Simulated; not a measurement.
# Rh4Sn2, PBE: a self-consistent calculation at fixed positions

Program: an electronic-structure code (development build), plane waves with its own PAW datasets. The cell is a known structure type with other elements put in, at an estimated volume. It was generated, and needn't be a real material.

## Input

Lengths are in Å, energies in eV and positions fractional. Keys for the starting density, mixing and convergence are left out.

```yaml
crystal:
  lattice:
    - [0.0, 3.651327, 3.651327]
    - [3.651327, 0.0, 3.651327]
    - [3.651327, 3.651327, 0.0]
  atoms:
    - { symbol: Rh, position: [0.625, 0.625, 0.625] }
    - { symbol: Rh, position: [0.125, 0.625, 0.625] }
    - { symbol: Rh, position: [0.625, 0.625, 0.125] }
    - { symbol: Rh, position: [0.625, 0.125, 0.625] }
    - { symbol: Sn, position: [0.0, 0.0, 0.0] }
    - { symbol: Sn, position: [0.25, 0.25, 0.25] }
kpoints:
  mp_grid: { grid: [4, 4, 4], shift: [0.0, 0.0, 0.0] }
magnetization:
  spin_polarized: false
scf:
  occupations: { method: gaussian, width: 0.0456 }
  lower_state_search: "off"
hamiltonian:
  pseudopotentials: { kind: paw }
  xc: pbe
basis:
  ecutwfc: 420
```

## Result

- Free energy: -37659.3472 eV per cell, -6276.5579 eV per atom (its zero depends on the PAW datasets)
- Energy extrapolated to zero smearing: -37659.3391 eV per cell
- Valence electrons: 96
- k-points at the start of the run: 8
- Spin: not polarised

Electrons near each atom are the smooth valence density's integral over a sphere (radii in Å: Rh 1.40, Sn 1.40). The spheres may overlap, only waves up to 11 Å⁻¹ are summed, and the values aren't ionic charges.

| Atom | Electrons |
|---|---|
| Rh 1 | 16.50 |
| Rh 2 | 16.50 |
| Rh 3 | 16.50 |
| Rh 4 | 16.50 |
| Sn 5 | 12.24 |
| Sn 6 | 12.24 |

Long-wave Fourier components of the smooth valence density, as the integral over the cell of the density times exp(-iG·r), in electrons:

| h k l | d, Å | Re | Im |
|---|---|---|---|
| 0 0 1 | 4.216 | -8.53 | 8.53 |
| 0 1 0 | 4.216 | -8.53 | 8.53 |
| 1 0 0 | 4.216 | -8.53 | 8.53 |
| 1 1 1 | 4.216 | -8.53 | -8.53 |
| 0 1 -1 | 2.582 | 14.0 | 0.00 |
| 1 0 -1 | 2.582 | 14.0 | 0.00 |
| 1 1 2 | 2.582 | 14.0 | 0.00 |
| 1 2 1 | 2.582 | 14.0 | 0.00 |
| 1 -1 0 | 2.582 | 14.0 | 0.00 |
| 2 1 1 | 2.582 | 14.0 | 0.00 |
| 0 1 2 | 2.202 | 16.8 | 16.8 |
| 0 2 1 | 2.202 | 16.8 | 16.8 |
| 1 0 2 | 2.202 | 16.8 | 16.8 |
| 1 1 -1 | 2.202 | 16.8 | -16.8 |

This state isn't known to be the ground state.
